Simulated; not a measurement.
# Si2Sc2F2, CAM-B3LYP: a self-consistent calculation at fixed positions

Program: an electronic-structure code (development build), plane waves with its own PAW datasets. The cell is a known structure type with other elements put in, then strained and with its atoms displaced. It was generated, and needn't be a real material.

## Input

Lengths are in Å, energies in eV and positions fractional. Keys for the starting density, mixing and convergence are left out.

```yaml
crystal:
  lattice:
    - [3.246233, 0.116555, -0.027689]
    - [0.116555, 3.083283, 0.022285]
    - [-0.071735, 0.057737, 8.205436]
  atoms:
    - { symbol: Si, position: [0.970112, 0.970412, 0.011975] }
    - { symbol: Si, position: [0.455261, 0.524961, 0.029252] }
    - { symbol: Sc, position: [0.968665, 0.481181, 0.226639] }
    - { symbol: Sc, position: [0.507432, 0.93273, 0.751126] }
    - { symbol: F, position: [0.946446, 0.44916, 0.655287] }
    - { symbol: F, position: [0.526877, 0.955025, 0.350725] }
kpoints:
  mp_grid: { grid: [4, 4, 1], shift: [0, 0, 0] }
magnetization:
  spin_polarized: false
scf:
  occupations: { method: fermi_dirac, width: 0.0178 }
hamiltonian:
  pseudopotentials: { kind: paw }
  xc: cam_b3lyp
basis:
  ecutwfc: 420
```

## Result

The hybrid ran on the mesh above. Its free energy and density were then corrected to a 6×6×3 mesh, by adding the change that a BLYP run showed between the two meshes.

- Free energy: -7184.1039 eV per cell, -1197.3506 eV per atom (its zero depends on the PAW datasets)
- Valence electrons: 44
- k-points at the start of the run: 10
- Spin: not polarised

Electrons near each atom are the smooth valence density's integral over a sphere (radii in Å: Si 1.40, Sc 1.40, F 0.96). The spheres may overlap, only waves up to 11 Å⁻¹ are summed, and the values aren't ionic charges.

| Atom | Electrons |
|---|---|
| Si 1 | 4.68 |
| Si 2 | 4.69 |
| Sc 3 | 10.29 |
| Sc 4 | 9.67 |
| F 5 | 6.74 |
| F 6 | 6.72 |

Long-wave Fourier components of the smooth valence density, as its integral over the cell times exp(-iG·r), in electrons:

| h k l | d, Å | Re | Im |
|---|---|---|---|
| 0 0 1 | 8.204 | 0.68 | -0.72 |
| 0 0 2 | 4.102 | -15.4 | -3.06 |
| 1 0 0 | 3.239 | -0.23 | 4.44 |
| 0 1 0 | 3.077 | -0.58 | 2.19 |
| 1 0 -1 | 3.032 | 1.14 | 2.30 |
| 1 0 1 | 2.994 | 1.42 | -5.25 |
| 0 1 1 | 2.895 | -1.68 | 3.84 |
| 0 1 -1 | 2.867 | -0.54 | -2.96 |
| 0 0 3 | 2.735 | 8.47 | -1.88 |
| 1 0 -2 | 2.565 | -0.88 | 8.61 |
| 1 0 2 | 2.520 | 1.11 | -12.9 |
| 0 1 2 | 2.479 | -2.36 | 9.51 |
| 0 1 -2 | 2.444 | 3.44 | -11.7 |
| 1 1 0 | 2.318 | -16.6 | -6.45 |

This state isn't known to be the ground state.
